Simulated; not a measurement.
# SrGe2Cd2, PBE: a self-consistent calculation at fixed positions

Program: an electronic-structure code (development build), plane waves with its own PAW datasets. The cell is strained, with displaced atoms. It was generated, and needn't be a real material.

## Input

Lengths are in Å, energies in eV and positions fractional. Keys for the starting density, mixing and convergence are left out.

```yaml
crystal:
  lattice:
    - [0.034778, 4.417778, 0.060573]
    - [4.425292, 0.034778, 0.001219]
    - [2.22848, 2.149034, -5.753162]
  atoms:
    - { symbol: Sr, position: [0.007533, 0.031127, 0.010719] }
    - { symbol: Ge, position: [0.39773, 0.39956, 0.20096] }
    - { symbol: Ge, position: [0.603755, 0.590911, 0.776388] }
    - { symbol: Cd, position: [0.762187, 0.253943, 0.51246] }
    - { symbol: Cd, position: [0.28565, 0.715368, 0.464021] }
kpoints:
  mp_grid: { grid: [4, 4, 3], shift: [0.0, 0.0, 0.0] }
magnetization:
  spin_polarized: false
scf:
  occupations: { method: fermi_dirac }
  lower_state_search: "off"
hamiltonian:
  pseudopotentials: { kind: paw }
  xc: pbe
basis:
  ecutwfc: 420
```

## Result

- Free energy: -28644.1257 eV per cell, -5728.8251 eV per atom (its zero depends on the PAW datasets)
- Energy extrapolated to zero smearing: -28644.0957 eV per cell
- Valence electrons: 78
- k-points at the start of the run: 26
- Spin: not polarised

Electrons near each atom are the smooth valence density's integral over a sphere (radii in Å: Sr 1.40, Ge 1.40, Cd 1.40). The spheres may overlap, only waves up to 11 Å⁻¹ are summed, and the values aren't ionic charges.

| Atom | Electrons |
|---|---|
| Sr 1 | 8.07 |
| Ge 2 | 13.06 |
| Ge 3 | 13.01 |
| Cd 4 | 18.84 |
| Cd 5 | 18.88 |

Long-wave Fourier components of the smooth valence density, as its integral over the cell times exp(-iG·r), in electrons:

| h k l | d, Å | Re | Im |
|---|---|---|---|
| 0 0 1 | 5.782 | -21.4 | -2.69 |
| 1 0 0 | 4.163 | -14.1 | 0.14 |
| 0 1 0 | 4.133 | -16.3 | -2.17 |
| 0 1 1 | 4.132 | -2.19 | -1.89 |
| 1 0 1 | 4.089 | -13.7 | -1.68 |
| 1 1 1 | 3.151 | -2.88 | -0.12 |
| 1 -1 0 | 3.102 | -1.82 | 6.62 |
| 1 0 -1 | 2.944 | 18.0 | -1.83 |
| 0 1 -1 | 2.907 | 10.4 | -0.87 |
| 0 1 2 | 2.906 | 2.57 | -2.53 |
| 0 0 2 | 2.891 | 12.3 | 0.67 |
| 1 0 2 | 2.866 | 18.4 | 0.32 |
| 1 1 0 | 2.789 | 35.4 | -2.22 |
| 1 -1 -1 | 2.755 | 30.0 | -6.98 |

This state isn't known to be the ground state.
